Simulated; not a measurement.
# Ba2Cu2Cl6, PBE with spin-orbit coupling: a self-consistent calculation at fixed positions

Program: an electronic-structure code (development build), plane waves with its own PAW datasets. The cell is a known structure type with other elements put in, at an estimated volume. It was generated, and needn't be a real material.

## Input

Lengths are in Å, energies in eV and positions fractional. Keys for the starting density, mixing and convergence are left out.

```yaml
crystal:
  lattice:
    - [6.924523, 0.0, 0.0]
    - [-3.462261, 5.996817, 0.0]
    - [0.0, 0.0, 5.451315]
  atoms:
    - { symbol: Ba, position: [0.33333, 0.66667, 0.24064] }
    - { symbol: Ba, position: [0.66667, 0.33333, 0.74064] }
    - { symbol: Cu, position: [0.0, 0.0, 0.99046] }
    - { symbol: Cu, position: [0.0, 0.0, 0.49046] }
    - { symbol: Cl, position: [0.16846, 0.33692, 0.73768] }
    - { symbol: Cl, position: [0.66308, 0.83154, 0.74047] }
    - { symbol: Cl, position: [0.16846, 0.83154, 0.74047] }
    - { symbol: Cl, position: [0.83154, 0.66308, 0.24047] }
    - { symbol: Cl, position: [0.33692, 0.16846, 0.24047] }
    - { symbol: Cl, position: [0.83154, 0.16846, 0.24047] }
kpoints:
  mp_grid: { grid: [3, 3, 4], shift: [0.0, 0.0, 0.0] }
magnetization:
  noncollinear: true
  spin_orbit: true
scf:
  occupations: { method: fermi_dirac }
hamiltonian:
  pseudopotentials: { kind: paw_fr }
  xc: pbe
basis:
  ecutwfc: 420
```

## Result

- Free energy: -31652.2136 eV per cell, -3165.2214 eV per atom (its zero depends on the PAW datasets)
- Energy extrapolated to zero smearing: -31652.2136 eV per cell
- Valence electrons: 100
- k-points at the start of the run: 14
- Spin: spinor wavefunctions, with every site's spin moment under 0.01 μB

Electrons near each atom are the smooth valence density's integral over a sphere (radii in Å: Ba 1.40, Cu 1.40, Cl 1.28). The spheres may overlap, only waves up to 11 Å⁻¹ are summed, and the values aren't ionic charges.

| Atom | Electrons |
|---|---|
| Ba 1 | 7.28 |
| Ba 2 | 7.28 |
| Cu 3 | 18.57 |
| Cu 4 | 18.58 |
| Cl 5 | 6.29 |
| Cl 6 | 6.29 |
| Cl 7 | 6.29 |
| Cl 8 | 6.29 |
| Cl 9 | 6.29 |
| Cl 10 | 6.29 |

Long-wave Fourier components of the smooth valence density, as its integral over the cell times exp(-iG·r), in electrons:

| h k l | d, Å | Re | Im |
|---|---|---|---|
| 0 1 0 | 5.997 | 33.5 | 0.00 |
| 1 -1 0 | 5.997 | 33.5 | 0.00 |
| 1 0 0 | 5.997 | 33.5 | 0.00 |
| 0 0 1 | 5.451 | -0.10 | -0.01 |
| 0 1 1 | 4.034 | 0.32 | 0.08 |
| 0 1 -1 | 4.034 | -0.23 | 0.08 |
| 1 -1 1 | 4.034 | 0.24 | -0.07 |
| 1 -1 -1 | 4.034 | -0.32 | -0.07 |
| 1 0 1 | 4.034 | -0.32 | 0.07 |
| 1 0 -1 | 4.034 | 0.24 | 0.07 |
| 1 -2 0 | 3.462 | 31.0 | 0.00 |
| 1 1 0 | 3.462 | 31.0 | 0.00 |
| 2 -1 0 | 3.462 | 31.0 | 0.00 |
| 0 2 0 | 2.998 | 15.1 | 0.00 |

This state isn't known to be the ground state.
